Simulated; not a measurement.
# N4Bi4Ca2, r2SCAN: a self-consistent calculation at fixed positions

Program: an electronic-structure code (development build), plane waves with its own PAW datasets. The cell is a known structure type with other elements put in, then strained and with its atoms displaced. It was generated, and needn't be a real material.

## Input

Lengths are in Å, energies in eV and positions fractional. Keys for the starting density, mixing and convergence are left out.

```yaml
crystal:
  lattice:
    - [-3.391126, 3.422623, 4.292378]
    - [3.343876, -3.357187, 4.201284]
    - [3.396855, 3.362916, -4.23948]
  atoms:
    - { symbol: "N", position: [0.339336, 0.833271, 0.187167] }
    - { symbol: "N", position: [0.853346, 0.652105, 0.505245] }
    - { symbol: "N", position: [0.645115, 0.160937, 0.847772] }
    - { symbol: "N", position: [0.160707, 0.320029, 0.478348] }
    - { symbol: Bi, position: [0.872762, 0.398777, 0.27008] }
    - { symbol: Bi, position: [0.379732, 0.144688, 0.507263] }
    - { symbol: Bi, position: [0.142675, 0.624009, 0.734705] }
    - { symbol: Bi, position: [0.639908, 0.898538, 0.510115] }
    - { symbol: Ca, position: [0.264787, 0.263553, 0.998041] }
    - { symbol: Ca, position: [0.753587, 0.742896, 0.003827] }
kpoints:
  mp_grid: { grid: [4, 4, 4], shift: [0.5, 0.0, 0.0] }
magnetization:
  spin_polarized: false
scf:
  occupations: { method: fermi_dirac, width: 0.1112 }
  lower_state_search: "off"
hamiltonian:
  pseudopotentials: { kind: paw }
  xc: r2scan
basis:
  ecutwfc: 500
```

## Result

- Free energy: -54798.9273 eV per cell, -5479.8927 eV per atom (its zero depends on the PAW datasets)
- Energy extrapolated to zero smearing: -54798.7968 eV per cell
- Valence electrons: 100
- k-points at the start of the run: 32
- Spin: not polarised

Electrons near each atom are the smooth valence density's integral over a sphere (radii in Å: N 1.02, Bi 1.40, Ca 1.40). The spheres may overlap, only waves up to 11 Å⁻¹ are summed, and the values aren't ionic charges.

| Atom | Electrons |
|---|---|
| N 1 | 5.11 |
| N 2 | 5.52 |
| N 3 | 5.07 |
| N 4 | 5.27 |
| Bi 5 | 14.31 |
| Bi 6 | 13.80 |
| Bi 7 | 13.95 |
| Bi 8 | 13.60 |
| Ca 9 | 8.38 |
| Ca 10 | 8.38 |

Long-wave Fourier components of the smooth valence density, as its integral over the cell times exp(-iG·r), in electrons:

| h k l | d, Å | Re | Im |
|---|---|---|---|
| 1 0 0 | 5.341 | -1.18 | -0.19 |
| 1 0 -1 | 5.309 | -4.40 | 1.57 |
| 0 1 -1 | 5.261 | -0.15 | 0.04 |
| 0 1 0 | 5.251 | -2.06 | -1.26 |
| 0 0 1 | 4.786 | -14.7 | 0.39 |
| 1 -1 0 | 4.777 | -12.1 | -1.70 |
| 1 1 -1 | 4.246 | 44.1 | -2.86 |
| 1 -1 1 | 3.393 | 5.06 | -0.13 |
| 1 -1 -1 | 3.370 | 8.35 | -0.11 |
| 2 0 -1 | 3.204 | -30.8 | 0.66 |
| 1 1 0 | 3.181 | -32.4 | 4.10 |
| 1 1 -2 | 3.172 | -34.7 | 4.19 |
| 0 2 -1 | 3.144 | -32.0 | 1.91 |
| 2 -1 0 | 2.869 | -8.83 | -0.49 |

This state isn't known to be the ground state.
